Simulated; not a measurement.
# O7Zn2V2, a composed functional: a self-consistent calculation at fixed positions

Program: an electronic-structure code (development build), plane waves with its own PAW datasets. The cell is strained, with displaced atoms. It was generated, and needn't be a real material.

## Input

Lengths are in Å, energies in eV and positions fractional. Keys for the starting density, mixing and convergence are left out.

```yaml
crystal:
  lattice:
    - [3.45899797, 4.19936206, -0.00199816]
    - [3.45230657, -4.19386553, -0.00241842]
    - [1.57610311, 0.00101307, -4.7733519]
  atoms:
    - { symbol: O, position: [0.38740339, 0.41762133, 0.79693762] }
    - { symbol: O, position: [0.58829672, 0.59544377, 0.21667878] }
    - { symbol: O, position: [0.36892882, 0.06400535, 0.30516136] }
    - { symbol: O, position: [0.94040017, 0.63168614, 0.71282558] }
    - { symbol: O, position: [0.64704254, 0.94957469, 0.70162099] }
    - { symbol: O, position: [0.063791, 0.37176428, 0.27622764] }
    - { symbol: Zn, position: [0.31192939, 0.67736541, 0.50050768] }
    - { symbol: Zn, position: [0.68189911, 0.31999438, 0.50284044] }
    - { symbol: V, position: [0.21314316, 0.21365718, 0.09594169], spin: 2.0 }
    - { symbol: V, position: [0.77335971, 0.79439258, 0.90922985], spin: 2.0 }
    - { symbol: O, position: [0.99367851, 0.99893372, 0.00378619] }
kpoints:
  mp_grid: { grid: [4, 4, 4], shift: [0.0, 0.5, 0.5] }
magnetization:
  spin_polarized: true
scf:
  occupations: { method: fermi_dirac }
hamiltonian:
  pseudopotentials: { kind: paw }
  xc:
    exchange: { pbe: { weight: 1.0, kappa: 0.457, mu: 0.2715 } }
    correlation: pbesol
basis:
  ecutwfc: 420
```

## Result

- Free energy: -16510.8204 eV per cell, -1500.9837 eV per atom (its zero depends on the PAW datasets)
- Energy extrapolated to zero smearing: -16510.8204 eV per cell
- Valence electrons: 92
- k-points at the start of the run: 32
- Spin: collinear, with every site's spin moment under 0.01 μB

Electrons near each atom are the smooth valence density's integral over a sphere (radii in Å: O 0.95, Zn 1.40, V 1.40). The spheres may overlap, only waves up to 11 Å⁻¹ are summed, and the values aren't ionic charges.

| Atom | Electrons |
|---|---|
| O 1 | 5.79 |
| O 2 | 5.77 |
| O 3 | 5.74 |
| O 4 | 5.71 |
| O 5 | 5.87 |
| O 6 | 5.82 |
| Zn 7 | 11.41 |
| Zn 8 | 11.22 |
| V 9 | 15.70 |
| V 10 | 15.63 |
| O 11 | 5.88 |

Long-wave Fourier components of the smooth valence density, as the integral over the cell of the density times exp(-iG·r), in electrons:

| h k l | d, Å | Re | Im |
|---|---|---|---|
| 1 0 0 | 5.173 | -4.33 | -0.25 |
| 0 1 0 | 5.165 | -4.63 | -0.13 |
| 0 0 1 | 4.772 | -0.26 | -0.33 |
| 1 -1 0 | 4.197 | 15.4 | 2.56 |
| 1 0 1 | 4.042 | -2.18 | 0.42 |
| 0 1 1 | 4.038 | -2.25 | 0.11 |
| 1 1 0 | 3.281 | -6.85 | 1.54 |
| 1 1 1 | 3.216 | -41.0 | 0.05 |
| 1 -1 -1 | 3.152 | 34.6 | 2.64 |
| 1 -1 1 | 3.151 | 32.7 | 1.38 |
| 1 0 -1 | 3.141 | 26.5 | -0.02 |
| 0 1 -1 | 3.139 | 25.8 | -0.20 |
| 2 0 0 | 2.587 | -13.4 | -0.87 |
| 0 2 0 | 2.583 | -9.40 | -0.25 |

This state isn't known to be the ground state.
